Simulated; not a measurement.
# I8Sm2La2, PBE +U: a self-consistent calculation at fixed positions

Program: an electronic-structure code (development build), plane waves with its own PAW datasets. The cell is a crystal's, with a point defect. It was generated, and needn't be a real material.

## Input

Lengths are in Å, energies in eV and positions fractional. Keys for the starting density, mixing and convergence are left out.

```yaml
crystal:
  lattice:
    - [-1.690234, 0.065208, 8.327982]
    - [2.940674, -7.266772, 4.100207]
    - [7.274742, -0.149014, -0.071076]
  atoms:
    - { symbol: I, position: [0.746784, 0.125442, 0.509122] }
    - { symbol: I, position: [0.126762, 0.126875, 0.862489] }
    - { symbol: I, position: [0.262001, 0.874496, 0.496204] }
    - { symbol: I, position: [0.874659, 0.873679, 0.134918] }
    - { symbol: Sm, position: [0.132879, 0.738032, 0.879178], spin: 5.0 }
    - { symbol: Sm, position: [0.866361, 0.262864, 0.116787], spin: 5.0 }
    - { symbol: I, position: [0.505839, 0.006795, 0.749772] }
    - { symbol: La, position: [0.495805, 0.999253, 0.25653] }
    - { symbol: I, position: [0.803891, 0.632307, 0.71373] }
    - { symbol: I, position: [0.566175, 0.638308, 0.151562] }
    - { symbol: I, position: [0.206959, 0.348211, 0.294732] }
    - { symbol: La, position: [0.450484, 0.359994, 0.85483] }
kpoints:
  mp_grid: { grid: [3, 3, 3], shift: [0.5, 0.5, 0.0] }
magnetization:
  spin_polarized: true
scf:
  occupations: { method: fermi_dirac, width: 0.0556 }
hamiltonian:
  pseudopotentials: { kind: paw }
  xc: pbe
  hubbard:
    sites: [{ species: Sm, l: f, u_eff: 4.56 }]
    projectors: all-electron-ortho-atomic
total_charge: 1
basis:
  ecutwfc: 420
```

## Result

- Free energy: -89111.4965 eV per cell, -7425.9580 eV per atom (its zero depends on the PAW datasets)
- Energy extrapolated to zero smearing: -89111.4625 eV per cell
- Valence electrons: 189
- k-points at the start of the run: 14
- Spin: collinear
- Total spin moment of the cell: about 13.1 μB

Electrons near each atom are the smooth valence density's integral over a sphere (radii in Å: I 1.40, Sm 1.40, La 1.40). The spheres may overlap, only waves up to 11 Å⁻¹ are summed, and the values aren't ionic charges. The spin moments are the program's own, from other spheres that don't overlap.

| Atom | Electrons | Spin moment, μB |
|---|---|---|
| I 1 | 15.12 | -0.03 |
| I 2 | 15.12 | -0.03 |
| I 3 | 15.13 | -0.04 |
| I 4 | 15.09 | -0.07 |
| Sm 5 | 13.74 | 5.91 |
| Sm 6 | 13.76 | 5.92 |
| I 7 | 15.14 | -0.13 |
| La 8 | 8.16 | 0.17 |
| I 9 | 15.11 | -0.03 |
| I 10 | 15.09 | -0.04 |
| I 11 | 15.09 | -0.05 |
| La 12 | 8.20 | 0.61 |

Long-wave Fourier components of the smooth valence density, as its integral over the cell times exp(-iG·r), in electrons:

| h k l | d, Å | Re | Im |
|---|---|---|---|
| 1 0 0 | 7.226 | 1.46 | 3.65 |
| 0 1 0 | 7.220 | 30.5 | 3.14 |
| 1 1 0 | 7.181 | -5.76 | -7.09 |
| 0 1 1 | 6.480 | -22.2 | 12.7 |
| 0 0 1 | 6.284 | 15.4 | 2.01 |
| 1 0 -1 | 6.062 | 6.72 | 3.29 |
| 1 1 1 | 4.921 | 4.57 | -10.6 |
| 1 -1 -1 | 4.733 | -7.62 | 14.8 |
| 1 1 -1 | 4.558 | 3.16 | 4.32 |
| 1 -1 0 | 4.178 | 0.47 | 0.94 |
| 2 1 0 | 4.155 | 6.12 | 6.65 |
| 1 2 0 | 4.152 | 2.92 | 8.30 |
| 1 2 1 | 4.109 | -22.7 | -5.75 |
| 0 2 1 | 4.060 | 15.3 | 5.92 |

This state isn't known to be the ground state. An open f shell has many self-consistent states, and a run often ends in a higher one.
